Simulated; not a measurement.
# Na4Ag4Hg4, r2SCAN: a self-consistent calculation at fixed positions

Program: an electronic-structure code (development build), plane waves with its own PAW datasets. The cell is a known structure type with other elements put in, at an estimated volume. It was generated, and needn't be a real material.

## Input

Lengths are in Å, energies in eV and positions fractional. Keys for the starting density, mixing and convergence are left out.

```yaml
crystal:
  lattice:
    - [7.244578, 0.0, 0.0]
    - [0.0, 4.494185, 0.0]
    - [0.0, 0.0, 8.421448]
  atoms:
    - { symbol: Na, position: [0.3179, 0.25, 0.1048] }
    - { symbol: Na, position: [0.1821, 0.75, 0.6048] }
    - { symbol: Na, position: [0.8179, 0.25, 0.3952] }
    - { symbol: Na, position: [0.6821, 0.75, 0.8952] }
    - { symbol: Ag, position: [0.6706, 0.25, 0.0822] }
    - { symbol: Ag, position: [0.8294, 0.75, 0.5822] }
    - { symbol: Ag, position: [0.1706, 0.25, 0.4178] }
    - { symbol: Ag, position: [0.3294, 0.75, 0.9178] }
    - { symbol: Hg, position: [0.5005, 0.25, 0.6772] }
    - { symbol: Hg, position: [0.9995, 0.75, 0.1772] }
    - { symbol: Hg, position: [0.0005, 0.25, 0.8228] }
    - { symbol: Hg, position: [0.4995, 0.75, 0.3228] }
kpoints:
  mp_grid: { grid: [3, 4, 2], shift: [0.0, 0.5, 0.5] }
magnetization:
  spin_polarized: false
scf:
  occupations: { method: fermi_dirac, width: 0.1208 }
  lower_state_search: "off"
hamiltonian:
  pseudopotentials: { kind: paw }
  xc: r2scan
basis:
  ecutwfc: 500
```

## Result

- Free energy: -91679.9737 eV per cell, -7639.9978 eV per atom (its zero depends on the PAW datasets)
- Energy extrapolated to zero smearing: -91679.9079 eV per cell
- Valence electrons: 192
- k-points at the start of the run: 4
- Spin: not polarised

Electrons near each atom are the smooth valence density's integral over a sphere (radii in Å: Na 1.40, Ag 1.40, Hg 1.40). The spheres may overlap, only waves up to 11 Å⁻¹ are summed, and the values aren't ionic charges.

| Atom | Electrons |
|---|---|
| Na 1 | 8.45 |
| Na 2 | 8.45 |
| Na 3 | 8.45 |
| Na 4 | 8.45 |
| Ag 5 | 18.01 |
| Ag 6 | 18.01 |
| Ag 7 | 18.01 |
| Ag 8 | 18.01 |
| Hg 9 | 18.52 |
| Hg 10 | 18.52 |
| Hg 11 | 18.52 |
| Hg 12 | 18.52 |

Long-wave Fourier components of the smooth valence density, as its integral over the cell times exp(-iG·r), in electrons:

| h k l | d, Å | Re | Im |
|---|---|---|---|
| 1 0 1 | 5.492 | -7.84 | 0.00 |
| 1 0 -1 | 5.492 | -7.84 | 0.00 |
| 0 0 2 | 4.211 | 0.91 | 0.00 |
| 0 1 1 | 3.965 | 6.87 | 0.00 |
| 0 1 -1 | 3.965 | -6.87 | 0.00 |
| 1 0 2 | 3.640 | 18.1 | 0.00 |
| 1 0 -2 | 3.640 | -18.1 | 0.00 |
| 2 0 0 | 3.622 | 7.95 | 0.00 |
| 1 1 1 | 3.478 | 22.2 | 0.00 |
| 1 1 -1 | 3.478 | 22.2 | 0.00 |
| 1 -1 1 | 3.478 | -22.2 | 0.00 |
| 1 -1 -1 | 3.478 | -22.2 | 0.00 |
| 2 0 1 | 3.328 | -9.45 | 0.00 |
| 2 0 -1 | 3.328 | 9.45 | 0.00 |

This state isn't known to be the ground state.
